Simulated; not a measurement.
# Am2O4, PBE +U: a self-consistent calculation at fixed positions

Program: an electronic-structure code (development build), plane waves with its own PAW datasets. The cell is a known structure type with other elements put in, at an estimated volume. It was generated, and needn't be a real material.

## Input

Lengths are in Å, energies in eV and positions fractional. Keys for the starting density, mixing and convergence are left out.

```yaml
crystal:
  lattice:
    - [2.69189215, 2.69189215, 0.0]
    - [-2.69189215, 2.69189215, 0.0]
    - [0.0, 0.0, 5.3837843]
  atoms:
    - { symbol: Am, position: [0.0, 0.0, 0.0], spin: 5.0 }
    - { symbol: Am, position: [0.5, 0.5, 0.5], spin: 5.0 }
    - { symbol: O, position: [0.5, 0.0, 0.25] }
    - { symbol: O, position: [0.0, 0.5, 0.75] }
    - { symbol: O, position: [0.5, 0.0, 0.75] }
    - { symbol: O, position: [0.0, 0.5, 0.25] }
kpoints:
  mp_grid: { grid: [5, 5, 4], shift: [0.0, 0.0, 0.0] }
magnetization:
  spin_polarized: true
scf:
  occupations: { method: fermi_dirac, width: 0.0246 }
hamiltonian:
  pseudopotentials: { kind: paw }
  xc: pbe
  hubbard:
    projectors: all-electron-ortho-atomic
    sites: [{ species: Am, l: f, u_eff: 3.6 }]
basis:
  ecutwfc: 420
```

## Result

- Free energy: -33503.7618 eV per cell, -5583.9603 eV per atom (its zero depends on the PAW datasets)
- Energy extrapolated to zero smearing: -33503.7591 eV per cell
- Valence electrons: 58
- k-points at the start of the run: 18
- Spin: collinear
- Total spin moment of the cell: about 10.0 μB

Electrons near each atom are the smooth valence density's integral over a sphere (radii in Å: Am 1.40, O 0.95). The spheres may overlap, only waves up to 11 Å⁻¹ are summed, and the values aren't ionic charges. The spin moments are the program's own, from other spheres that don't overlap.

| Atom | Electrons | Spin moment, μB |
|---|---|---|
| Am 1 | 14.44 | 5.05 |
| Am 2 | 14.44 | 5.05 |
| O 3 | 5.69 | -0.30 |
| O 4 | 5.69 | -0.30 |
| O 5 | 5.69 | -0.30 |
| O 6 | 5.69 | -0.30 |

Long-wave Fourier components of the smooth valence density, as the integral over the cell of the density times exp(-iG·r), in electrons:

| h k l | d, Å | Re | Im |
|---|---|---|---|
| 0 1 1 | 3.108 | 17.9 | 0.00 |
| 0 1 -1 | 3.108 | 17.9 | 0.00 |
| 1 0 1 | 3.108 | 17.9 | 0.00 |
| 1 0 -1 | 3.108 | 17.9 | 0.00 |
| 0 0 2 | 2.692 | -1.71 | 0.00 |
| 1 1 0 | 2.692 | -1.71 | 0.00 |
| 1 -1 0 | 2.692 | -1.71 | 0.00 |
| 0 2 0 | 1.903 | 19.4 | 0.00 |
| 1 1 2 | 1.903 | 19.4 | 0.00 |
| 1 1 -2 | 1.903 | 19.4 | 0.00 |
| 1 -1 2 | 1.903 | 19.4 | 0.00 |
| 1 -1 -2 | 1.903 | 19.4 | 0.00 |
| 2 0 0 | 1.903 | 19.4 | 0.00 |
| 0 1 3 | 1.623 | 5.35 | 0.00 |

This state isn't known to be the ground state. An open f shell has many self-consistent states, and a run often ends in a higher one.
